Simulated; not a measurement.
# O6F2Be4B2, a composed functional: a self-consistent calculation at fixed positions

Program: an electronic-structure code (development build), plane waves with its own PAW datasets. The cell is a slab in vacuum. It was generated, and needn't be a real material.

## Input

Lengths are in Å, energies in eV and positions fractional. Keys for the starting density, mixing and convergence are left out.

```yaml
crystal:
  lattice:
    - [10.129491, 0.0, 0.0]
    - [0.026278, 4.487966, 0.0]
    - [0.0, 0.0, 11.377254]
  atoms:
    - { symbol: O, position: [0.288537, 0.895861, 0.054902] }
    - { symbol: O, position: [0.911991, 0.56276, 0.239369] }
    - { symbol: F, position: [0.09363, 0.228753, 0.149447] }
    - { symbol: F, position: [0.599054, 0.236571, 0.148542] }
    - { symbol: Be, position: [0.232228, 0.235549, 0.074508] }
    - { symbol: Be, position: [0.466869, 0.214974, 0.215073] }
    - { symbol: Be, position: [0.965335, 0.226019, 0.218968] }
    - { symbol: Be, position: [0.7348, 0.234419, 0.073117] }
    - { symbol: B, position: [0.350786, 0.731182, 0.14416] }
    - { symbol: B, position: [0.847723, 0.733978, 0.146423] }
    - { symbol: O, position: [0.848939, 0.044778, 0.142092] }
    - { symbol: O, position: [0.785673, 0.597522, 0.056776] }
    - { symbol: O, position: [0.348301, 0.413389, 0.148272] }
    - { symbol: O, position: [0.408137, 0.873239, 0.234595] }
kpoints:
  mp_grid: { grid: [2, 4, 1], shift: [0.5, 0.0, 0.0] }
magnetization:
  spin_polarized: false
scf:
  occupations: { method: methfessel_paxton, width: 0.1525 }
  lower_state_search: "off"
hamiltonian:
  pseudopotentials: { kind: paw }
  xc:
    exchange: { pbe: { weight: 1.0, kappa: 1.098, mu: 0.1758 } }
    correlation: { pbe: { weight: 1.0, beta: 0.0446 } }
basis:
  ecutwfc: 420
```

## Result

- Free energy: -5701.1909 eV per cell, -407.2279 eV per atom (its zero depends on the PAW datasets)
- Energy extrapolated to zero smearing: -5701.1909 eV per cell
- Valence electrons: 64
- k-points at the start of the run: 4
- Spin: not polarised

Electrons near each atom are the smooth valence density's integral over a sphere (radii in Å: O 0.95, F 0.96, Be 1.31, B 1.15). The spheres may overlap, only waves up to 11 Å⁻¹ are summed, and the values aren't ionic charges.

| Atom | Electrons |
|---|---|
| O 1 | 5.85 |
| O 2 | 5.81 |
| F 3 | 6.80 |
| F 4 | 6.79 |
| Be 5 | 3.30 |
| Be 6 | 3.62 |
| Be 7 | 3.87 |
| Be 8 | 3.20 |
| B 9 | 5.14 |
| B 10 | 5.05 |
| O 11 | 5.95 |
| O 12 | 5.88 |
| O 13 | 5.92 |
| O 14 | 5.90 |

Long-wave Fourier components of the smooth valence density, as the integral over the cell of the density times exp(-iG·r), in electrons:

| h k l | d, Å | Re | Im |
|---|---|---|---|
| 0 0 1 | 11.377 | 34.8 | -45.8 |
| 1 0 0 | 10.129 | 0.13 | 0.11 |
| 1 0 1 | 7.565 | -0.12 | 0.00 |
| 1 0 -1 | 7.565 | -0.15 | 0.29 |
| 0 0 2 | 5.689 | -11.2 | -40.0 |
| 2 0 0 | 5.065 | -5.77 | 18.1 |
| 1 0 2 | 4.960 | 0.06 | 0.49 |
| 1 0 -2 | 4.960 | -0.29 | 0.10 |
| 2 0 1 | 4.627 | 3.42 | 5.00 |
| 2 0 -1 | 4.627 | -23.7 | 8.67 |
| 0 1 0 | 4.488 | 0.60 | -3.82 |
| 0 1 1 | 4.175 | -3.56 | -3.15 |
| 0 1 -1 | 4.175 | 6.01 | -2.91 |
| 1 1 0 | 4.112 | -3.37 | -6.60 |

This state isn't known to be the ground state.
